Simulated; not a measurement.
# BrRb, r2SCAN with spin-orbit coupling: a self-consistent calculation at fixed positions

Program: an electronic-structure code (development build), plane waves with its own PAW datasets. The cell is a known structure type with other elements put in, then strained and with its atoms displaced. It was generated, and needn't be a real material.

## Input

Lengths are in Å, energies in eV and positions fractional. Keys for the starting density, mixing and convergence are left out.

```yaml
crystal:
  lattice:
    - [-0.164975, 3.227691, 3.32045]
    - [3.308937, -0.0922, 3.247675]
    - [3.259795, 3.105774, -0.043058]
  atoms:
    - { symbol: Br, position: [0.982124, 0.05438, 0.965821] }
    - { symbol: Rb, position: [0.44896, 0.466003, 0.557905] }
kpoints:
  mp_grid: { grid: [5, 5, 5], shift: [0.0, 0.5, 0.5] }
magnetization:
  noncollinear: true
  spin_orbit: true
scf:
  occupations: { method: fermi_dirac, width: 0.0115 }
hamiltonian:
  pseudopotentials: { kind: paw_fr }
  xc: r2scan
basis:
  ecutwfc: 500
```

## Result

- Free energy: -6067.0020 eV per cell, -3033.5010 eV per atom (its zero depends on the PAW datasets)
- Energy extrapolated to zero smearing: -6067.0020 eV per cell
- Valence electrons: 16
- k-points at the start of the run: 63
- Spin: spinor wavefunctions, with every site's spin moment under 0.01 μB

Electrons near each atom are the smooth valence density's integral over a sphere (radii in Å: Br 1.40, Rb 1.40). The spheres may overlap, only waves up to 11 Å⁻¹ are summed, and the values aren't ionic charges.

| Atom | Electrons |
|---|---|
| Br 1 | 6.18 |
| Rb 2 | 7.51 |

Long-wave Fourier components of the smooth valence density, as its integral over the cell times exp(-iG·r), in electrons:

| h k l | d, Å | Re | Im |
|---|---|---|---|
| 1 0 0 | 3.939 | -0.93 | -1.25 |
| 0 1 0 | 3.828 | -1.32 | -2.55 |
| 0 0 1 | 3.749 | -0.96 | 2.76 |
| 1 1 1 | 3.688 | -1.15 | -0.94 |
| 0 1 1 | 3.360 | 8.27 | -1.17 |
| 1 1 0 | 3.304 | 7.42 | 1.58 |
| 1 0 1 | 3.208 | 7.67 | 0.88 |
| 1 -1 0 | 2.399 | 4.37 | 1.04 |
| 1 0 -1 | 2.397 | 3.89 | 1.66 |
| 1 2 1 | 2.317 | 3.87 | 0.49 |
| 2 1 1 | 2.310 | 3.80 | 1.40 |
| 0 1 -1 | 2.293 | 3.40 | 0.69 |
| 1 1 2 | 2.248 | 3.76 | -0.22 |
| 1 -1 -1 | 2.074 | -0.97 | -0.73 |

This state isn't known to be the ground state.
